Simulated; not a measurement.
# Y2Sn2O7, LDA with spin-orbit coupling: a self-consistent calculation at fixed positions

Program: an electronic-structure code (development build), plane waves with its own PAW datasets. The cell is a known structure type with other elements put in, at an estimated volume. It was generated, and needn't be a real material.

## Input

Lengths are in Å, energies in eV and positions fractional. Keys for the starting density, mixing and convergence are left out.

```yaml
crystal:
  lattice:
    - [3.648544, 4.760264, 0.0]
    - [3.648544, -4.760264, 0.0]
    - [1.018491, 0.0, -4.907764]
  atoms:
    - { symbol: "Y", position: [0.30629, 0.69371, 0.0] }
    - { symbol: "Y", position: [0.69371, 0.30629, 0.0] }
    - { symbol: Sn, position: [0.21793, 0.21793, 0.58666] }
    - { symbol: Sn, position: [0.78207, 0.78207, 0.41334] }
    - { symbol: O, position: [0.0, 0.0, 0.5] }
    - { symbol: O, position: [0.3796, 0.3796, 0.2845] }
    - { symbol: O, position: [0.6204, 0.6204, 0.7155] }
    - { symbol: O, position: [0.38517, 0.08623, 0.7777] }
    - { symbol: O, position: [0.91377, 0.61483, 0.2223] }
    - { symbol: O, position: [0.61483, 0.91377, 0.2223] }
    - { symbol: O, position: [0.08623, 0.38517, 0.7777] }
kpoints:
  mp_grid: { grid: [3, 3, 4], shift: [0.5, 0.5, 0.5] }
magnetization:
  noncollinear: true
  spin_orbit: true
scf:
  occupations: { method: gaussian, width: 0.1082 }
hamiltonian:
  pseudopotentials: { kind: paw_fr }
  xc: lda
basis:
  ecutwfc: 420
```

## Result

- Free energy: -23144.3335 eV per cell, -2104.0303 eV per atom (its zero depends on the PAW datasets)
- Energy extrapolated to zero smearing: -23144.3335 eV per cell
- Valence electrons: 92
- k-points at the start of the run: 12
- Spin: spinor wavefunctions, with every site's spin moment under 0.01 μB

Electrons near each atom are the smooth valence density's integral over a sphere (radii in Å: Y 1.40, Sn 1.40, O 0.95). The spheres may overlap, only waves up to 11 Å⁻¹ are summed, and the values aren't ionic charges.

| Atom | Electrons |
|---|---|
| Y 1 | 8.74 |
| Y 2 | 8.74 |
| Sn 3 | 14.97 |
| Sn 4 | 14.97 |
| O 5 | 6.07 |
| O 6 | 5.86 |
| O 7 | 5.86 |
| O 8 | 5.84 |
| O 9 | 5.84 |
| O 10 | 5.84 |
| O 11 | 5.84 |

Long-wave Fourier components of the smooth valence density, as the integral over the cell of the density times exp(-iG·r), in electrons:

| h k l | d, Å | Re | Im |
|---|---|---|---|
| 1 0 0 | 5.715 | -2.66 | 0.00 |
| 0 1 0 | 5.715 | -2.66 | 0.00 |
| 0 0 1 | 4.908 | -7.01 | 0.00 |
| 1 -1 0 | 4.760 | 19.7 | 0.00 |
| 0 1 1 | 4.064 | 3.57 | 0.00 |
| 1 0 1 | 4.064 | 3.57 | 0.00 |
| 1 1 0 | 3.572 | -18.8 | 0.00 |
| 1 0 -1 | 3.456 | -24.4 | 0.00 |
| 0 1 -1 | 3.456 | -24.4 | 0.00 |
| 1 -1 1 | 3.417 | -32.3 | 0.00 |
| 1 -1 -1 | 3.417 | -32.3 | 0.00 |
| 1 1 1 | 3.216 | 32.5 | 0.00 |
| 1 -2 0 | 2.900 | 8.41 | 0.00 |
| 2 -1 0 | 2.900 | 8.41 | 0.00 |

This state isn't known to be the ground state.
